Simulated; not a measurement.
# Al4Eu2, PBE: a self-consistent calculation at fixed positions

Program: an electronic-structure code (development build), plane waves with its own PAW datasets. The cell is disordered. It was generated, and needn't be a real material.

## Input

Lengths are in Å, energies in eV and positions fractional. Keys for the starting density, mixing and convergence are left out.

```yaml
crystal:
  lattice:
    - [5.594414, -0.631437, 0.360123]
    - [0.417625, 4.837578, 0.455722]
    - [1.264255, -0.241657, 5.696864]
  atoms:
    - { symbol: Al, position: [0.610124, 0.317442, 0.982771] }
    - { symbol: Al, position: [0.909863, 0.005546, 0.705477] }
    - { symbol: Al, position: [0.938139, 0.522424, 0.543662] }
    - { symbol: Al, position: [0.582704, 0.803073, 0.138759] }
    - { symbol: Eu, position: [0.436891, 0.271227, 0.532856] }
    - { symbol: Eu, position: [0.082204, 0.054018, 0.155583] }
kpoints:
  mp_grid: { grid: [4, 4, 3], shift: [0.5, 0.5, 0.0] }
magnetization:
  spin_polarized: false
scf:
  occupations: { method: gaussian, width: 0.0484 }
  lower_state_search: "off"
hamiltonian:
  pseudopotentials: { kind: paw }
  xc: pbe
basis:
  ecutwfc: 420
```

## Result

- Free energy: -19668.7874 eV per cell, -3278.1312 eV per atom (its zero depends on the PAW datasets)
- Energy extrapolated to zero smearing: -19668.7603 eV per cell
- Valence electrons: 46
- k-points at the start of the run: 24
- Spin: not polarised

Electrons near each atom are the smooth valence density's integral over a sphere (radii in Å: Al 1.40, Eu 1.40). The spheres may overlap, only waves up to 11 Å⁻¹ are summed, and the values aren't ionic charges.

| Atom | Electrons |
|---|---|
| Al 1 | 2.19 |
| Al 2 | 2.19 |
| Al 3 | 2.03 |
| Al 4 | 2.04 |
| Eu 5 | 14.79 |
| Eu 6 | 14.79 |

Long-wave Fourier components of the smooth valence density, as its integral over the cell times exp(-iG·r), in electrons:

| h k l | d, Å | Re | Im |
|---|---|---|---|
| 0 0 1 | 5.587 | -5.11 | -7.64 |
| 1 0 0 | 5.409 | -0.48 | -8.27 |
| 0 1 0 | 4.861 | 10.6 | -17.3 |
| 1 0 1 | 4.591 | 9.32 | -7.14 |
| 0 1 1 | 3.817 | 8.16 | -0.32 |
| 1 -1 0 | 3.692 | 16.7 | -11.7 |
| 1 1 0 | 3.544 | 4.47 | 2.40 |
| 0 1 -1 | 3.534 | 7.69 | 16.7 |
| 1 0 -1 | 3.430 | 16.6 | 9.82 |
| 1 1 1 | 3.387 | -2.04 | -19.7 |
| 1 -1 1 | 3.291 | 1.50 | 0.61 |
| 1 -1 -1 | 2.905 | 0.23 | 13.4 |
| 1 0 2 | 2.831 | -16.0 | -5.40 |
| 0 0 2 | 2.794 | 5.12 | -12.5 |

A later search on this cell and these settings reached a state 1.3 meV per atom lower, so the state above isn't the ground state.
